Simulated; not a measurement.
# In2O2Br2, PBE: a self-consistent calculation at fixed positions

Program: an electronic-structure code (development build), plane waves with its own PAW datasets. The cell is a known structure type with other elements put in, then strained and with its atoms displaced. It was generated, and needn't be a real material.

## Input

Lengths are in Å, energies in eV and positions fractional. Keys for the starting density, mixing and convergence are left out.

```yaml
crystal:
  lattice:
    - [4.194836, -0.065781, -0.011466]
    - [-0.055036, 3.421582, 0.001209]
    - [-0.024814, 0.003127, 8.90852]
  atoms:
    - { symbol: In, position: [0.220055, 0.270601, 0.078833] }
    - { symbol: In, position: [0.655414, 0.780114, 0.913549] }
    - { symbol: O, position: [0.240267, 0.72056, 0.964119] }
    - { symbol: O, position: [0.75777, 0.262609, 0.988868] }
    - { symbol: Br, position: [0.254259, 0.689157, 0.326787] }
    - { symbol: Br, position: [0.716234, 0.344945, 0.699664] }
kpoints:
  mp_grid: { grid: [4, 5, 2], shift: [0.5, 0.5, 0.0] }
magnetization:
  spin_polarized: false
scf:
  occupations: { method: gaussian, width: 0.0372 }
  lower_state_search: "off"
hamiltonian:
  pseudopotentials: { kind: paw }
  xc: pbe
basis:
  ecutwfc: 420
```

## Result

- Free energy: -17894.3885 eV per cell, -2982.3981 eV per atom (its zero depends on the PAW datasets)
- Energy extrapolated to zero smearing: -17894.3885 eV per cell
- Valence electrons: 52
- k-points at the start of the run: 20
- Spin: not polarised

Electrons near each atom are the smooth valence density's integral over a sphere (radii in Å: In 1.40, O 0.95, Br 1.40). The spheres may overlap, only waves up to 11 Å⁻¹ are summed, and the values aren't ionic charges.

| Atom | Electrons |
|---|---|
| In 1 | 11.98 |
| In 2 | 12.78 |
| O 3 | 5.97 |
| O 4 | 5.94 |
| Br 5 | 6.04 |
| Br 6 | 6.23 |

Long-wave Fourier components of the smooth valence density, as the integral over the cell of the density times exp(-iG·r), in electrons:

| h k l | d, Å | Re | Im |
|---|---|---|---|
| 0 0 1 | 8.908 | 27.2 | 2.66 |
| 0 0 2 | 4.454 | 13.3 | 4.63 |
| 1 0 0 | 4.193 | -4.00 | -1.48 |
| 1 0 -1 | 3.802 | 12.6 | 3.34 |
| 1 0 1 | 3.786 | -16.4 | -4.62 |
| 0 1 0 | 3.420 | -4.19 | 0.19 |
| 0 1 1 | 3.194 | -3.00 | -0.58 |
| 0 1 -1 | 3.192 | 3.55 | -1.28 |
| 1 0 -2 | 3.062 | 6.38 | 3.12 |
| 1 0 2 | 3.045 | -6.77 | -5.85 |
| 0 0 3 | 2.970 | 13.2 | 2.51 |
| 0 1 2 | 2.713 | -15.1 | 0.85 |
| 0 1 -2 | 2.712 | 16.5 | -2.26 |
| 1 -1 0 | 2.693 | -0.74 | 6.57 |

This state isn't known to be the ground state.
